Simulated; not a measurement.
# Au6Ge2Sr2, r2SCAN: a self-consistent calculation at fixed positions

Program: an electronic-structure code (development build), plane waves with its own PAW datasets. The cell is a slab in vacuum. It was generated, and needn't be a real material.

## Input

Lengths are in Å, energies in eV and positions fractional. Keys for the starting density, mixing and convergence are left out.

```yaml
crystal:
  lattice:
    - [8.88822, 0.0, 0.0]
    - [-0.209194, -5.704014, 0.0]
    - [0.0, 0.0, 19.49674102]
  atoms:
    - { symbol: Au, position: [0.632259, 0.477782, 0.55393267] }
    - { symbol: Au, position: [0.858369, 0.483382, 0.44701739] }
    - { symbol: Au, position: [0.102161, 0.464667, 0.5640297] }
    - { symbol: Au, position: [0.367807, 0.501772, 0.44210572] }
    - { symbol: Au, position: [0.876471, 0.792715, 0.5605739] }
    - { symbol: Au, position: [0.374659, 0.13308, 0.554228] }
    - { symbol: Ge, position: [0.860321, 0.252456, 0.55545675] }
    - { symbol: Ge, position: [0.355621, 0.703034, 0.55557322] }
    - { symbol: Sr, position: [0.130685, 0.005079, 0.44235696] }
    - { symbol: Sr, position: [0.623366, 0.996167, 0.4359703] }
kpoints:
  mp_grid: { grid: [2, 3, 1], shift: [0.5, 0.5, 0.0] }
magnetization:
  spin_polarized: false
scf:
  occupations: { method: fermi_dirac }
  lower_state_search: "off"
hamiltonian:
  pseudopotentials: { kind: paw }
  xc: r2scan
efield:
  axis: 3
  dipole_correction: true
basis:
  ecutwfc: 500
```

## Result

- Free energy: -94696.5009 eV per cell, -9469.6501 eV per atom (its zero depends on the PAW datasets)
- Energy extrapolated to zero smearing: -94696.4087 eV per cell
- Valence electrons: 162
- k-points at the start of the run: 3
- Spin: not polarised

Electrons near each atom are the smooth valence density's integral over a sphere (radii in Å: Au 1.40, Ge 1.40, Sr 1.40). The spheres may overlap, only waves up to 11 Å⁻¹ are summed, and the values aren't ionic charges.

| Atom | Electrons |
|---|---|
| Au 1 | 17.84 |
| Au 2 | 17.85 |
| Au 3 | 17.87 |
| Au 4 | 17.81 |
| Au 5 | 17.83 |
| Au 6 | 17.82 |
| Ge 7 | 13.10 |
| Ge 8 | 12.94 |
| Sr 9 | 7.92 |
| Sr 10 | 7.91 |

Long-wave Fourier components of the smooth valence density, as its integral over the cell times exp(-iG·r), in electrons:

| h k l | d, Å | Re | Im |
|---|---|---|---|
| 0 0 1 | 19.497 | -149 | 16.3 |
| 0 0 2 | 9.748 | 115 | -29.8 |
| 1 0 0 | 8.882 | 1.63 | 2.51 |
| 1 0 1 | 8.083 | -1.78 | 0.66 |
| 1 0 -1 | 8.083 | -0.67 | -5.60 |
| 1 0 2 | 6.566 | 1.22 | -2.82 |
| 1 0 -2 | 6.566 | -0.87 | 7.49 |
| 0 0 3 | 6.499 | -67.5 | 38.2 |
| 0 1 0 | 5.704 | -38.9 | -4.41 |
| 0 1 1 | 5.474 | 36.1 | 2.63 |
| 0 1 -1 | 5.474 | 36.1 | 5.88 |
| 1 0 3 | 5.245 | -0.21 | 3.31 |
| 1 0 -3 | 5.245 | 2.58 | -7.49 |
| 0 1 2 | 4.923 | -28.3 | -1.17 |

This state isn't known to be the ground state.
